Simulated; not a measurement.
# CrRb2F6, r2SCAN: a self-consistent calculation at fixed positions

Program: an electronic-structure code (development build), plane waves with its own PAW datasets. The cell is a known structure type with other elements put in, at an estimated volume. It was generated, and needn't be a real material.

## Input

Lengths are in Å, energies in eV and positions fractional. Keys for the starting density, mixing and convergence are left out.

```yaml
crystal:
  lattice:
    - [0.0, 4.24288521, 4.24288521]
    - [4.24288521, 0.0, 4.24288521]
    - [4.24288521, 4.24288521, 0.0]
  atoms:
    - { symbol: Cr, position: [0.0, 0.0, 0.0], spin: 2.0 }
    - { symbol: Rb, position: [0.25, 0.25, 0.25] }
    - { symbol: Rb, position: [0.75, 0.75, 0.75] }
    - { symbol: F, position: [0.78448976, 0.21551024, 0.21551024] }
    - { symbol: F, position: [0.21551024, 0.78448976, 0.78448976] }
    - { symbol: F, position: [0.21551024, 0.78448976, 0.21551024] }
    - { symbol: F, position: [0.78448976, 0.21551024, 0.78448976] }
    - { symbol: F, position: [0.21551024, 0.21551024, 0.78448976] }
    - { symbol: F, position: [0.78448976, 0.78448976, 0.21551024] }
kpoints:
  mp_grid: { grid: [4, 4, 4], shift: [0.0, 0.0, 0.0] }
magnetization:
  spin_polarized: true
scf:
  occupations: { method: fermi_dirac }
hamiltonian:
  pseudopotentials: { kind: paw }
  xc: r2scan
basis:
  ecutwfc: 500
```

## Result

- Free energy: -14807.0676 eV per cell, -1645.2297 eV per atom (its zero depends on the PAW datasets)
- Energy extrapolated to zero smearing: -14807.0585 eV per cell
- Valence electrons: 74
- k-points at the start of the run: 36 (the crystal's symmetry wasn't imposed)
- Spin: collinear
- Total spin moment of the cell: about 2.0 μB

Electrons near each atom are the smooth valence density's integral over a sphere (radii in Å: Cr 1.40, Rb 1.40, F 0.96). The spheres may overlap, only waves up to 11 Å⁻¹ are summed, and the values aren't ionic charges. The spin moments are the program's own, from other spheres that don't overlap.

| Atom | Electrons | Spin moment, μB |
|---|---|---|
| Cr 1 | 15.23 | 1.61 |
| Rb 2 | 7.46 | 0.00 |
| Rb 3 | 7.46 | 0.00 |
| F 4 | 6.74 | 0.01 |
| F 5 | 6.74 | 0.01 |
| F 6 | 6.74 | 0.01 |
| F 7 | 6.74 | 0.01 |
| F 8 | 6.74 | 0.01 |
| F 9 | 6.74 | 0.01 |

Long-wave Fourier components of the smooth valence density, as its integral over the cell times exp(-iG·r), in electrons:

| h k l | d, Å | Re | Im |
|---|---|---|---|
| 0 0 1 | 4.899 | 19.7 | 0.00 |
| 0 1 0 | 4.899 | 19.7 | 0.00 |
| 1 0 0 | 4.899 | 19.7 | 0.00 |
| 1 1 1 | 4.899 | 19.7 | 0.00 |
| 0 1 1 | 4.243 | 12.9 | 0.00 |
| 1 0 1 | 4.243 | 12.9 | 0.00 |
| 1 1 0 | 4.243 | 12.9 | 0.00 |
| 0 1 -1 | 3.000 | 8.45 | 0.00 |
| 1 0 -1 | 3.000 | 8.52 | 0.00 |
| 1 1 2 | 3.000 | 8.45 | 0.00 |
| 1 2 1 | 3.000 | 8.45 | 0.00 |
| 1 -1 0 | 3.000 | 8.52 | 0.00 |
| 2 1 1 | 3.000 | 8.52 | 0.00 |
| 0 1 2 | 2.559 | 6.38 | 0.00 |

This state isn't known to be the ground state.
